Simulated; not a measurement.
# Ru2Lu2, r2SCAN: a self-consistent calculation at fixed positions

Program: an electronic-structure code (development build), plane waves with its own PAW datasets. The cell is strained, with displaced atoms. It was generated, and needn't be a real material.

## Input

Lengths are in Å, energies in eV and positions fractional. Keys for the starting density, mixing and convergence are left out.

```yaml
crystal:
  lattice:
    - [6.676875, 0.001337, -0.002264]
    - [0.000669, 3.341705, -0.000193]
    - [-0.001132, -0.000193, 3.338049]
  atoms:
    - { symbol: Ru, position: [0.25804, 0.532877, 0.439208] }
    - { symbol: Ru, position: [0.728591, 0.531837, 0.501029] }
    - { symbol: Lu, position: [0.018481, 0.022113, 0.98124] }
    - { symbol: Lu, position: [0.488077, 0.996184, 0.011549] }
kpoints:
  mp_grid: { grid: [3, 5, 5], shift: [0.5, 0.5, 0.0] }
magnetization:
  spin_polarized: false
scf:
  occupations: { method: methfessel_paxton, width: 0.0355 }
  lower_state_search: "off"
hamiltonian:
  pseudopotentials: { kind: paw }
  xc: r2scan
basis:
  ecutwfc: 500
```

## Result

- Free energy: -41270.1223 eV per cell, -10317.5306 eV per atom (its zero depends on the PAW datasets)
- Energy extrapolated to zero smearing: -41270.1222 eV per cell
- Valence electrons: 82
- k-points at the start of the run: 38
- Spin: not polarised

Electrons near each atom are the smooth valence density's integral over a sphere (radii in Å: Ru 1.40, Lu 1.40). The spheres may overlap, only waves up to 11 Å⁻¹ are summed, and the values aren't ionic charges.

| Atom | Electrons |
|---|---|
| Ru 1 | 15.30 |
| Ru 2 | 15.10 |
| Lu 3 | 23.06 |
| Lu 4 | 23.24 |

Long-wave Fourier components of the smooth valence density, as the integral over the cell of the density times exp(-iG·r), in electrons:

| h k l | d, Å | Re | Im |
|---|---|---|---|
| 1 0 0 | 6.677 | -2.77 | -4.47 |
| 0 1 0 | 3.342 | 15.5 | 2.23 |
| 2 0 0 | 3.338 | 15.0 | -3.25 |
| 0 0 1 | 3.338 | 15.9 | -3.11 |
| 1 1 0 | 2.989 | 1.34 | -6.27 |
| 1 -1 0 | 2.988 | 1.65 | -0.01 |
| 1 0 -1 | 2.986 | 5.13 | -7.34 |
| 1 0 1 | 2.985 | -1.95 | -0.50 |
| 2 1 0 | 2.362 | 42.4 | -4.51 |
| 0 1 -1 | 2.362 | 42.1 | -7.86 |
| 0 1 1 | 2.361 | 43.7 | -1.24 |
| 2 -1 0 | 2.361 | 43.0 | 4.62 |
| 2 0 -1 | 2.361 | 41.6 | -3.21 |
| 2 0 1 | 2.360 | 43.3 | 3.47 |

This state isn't known to be the ground state.
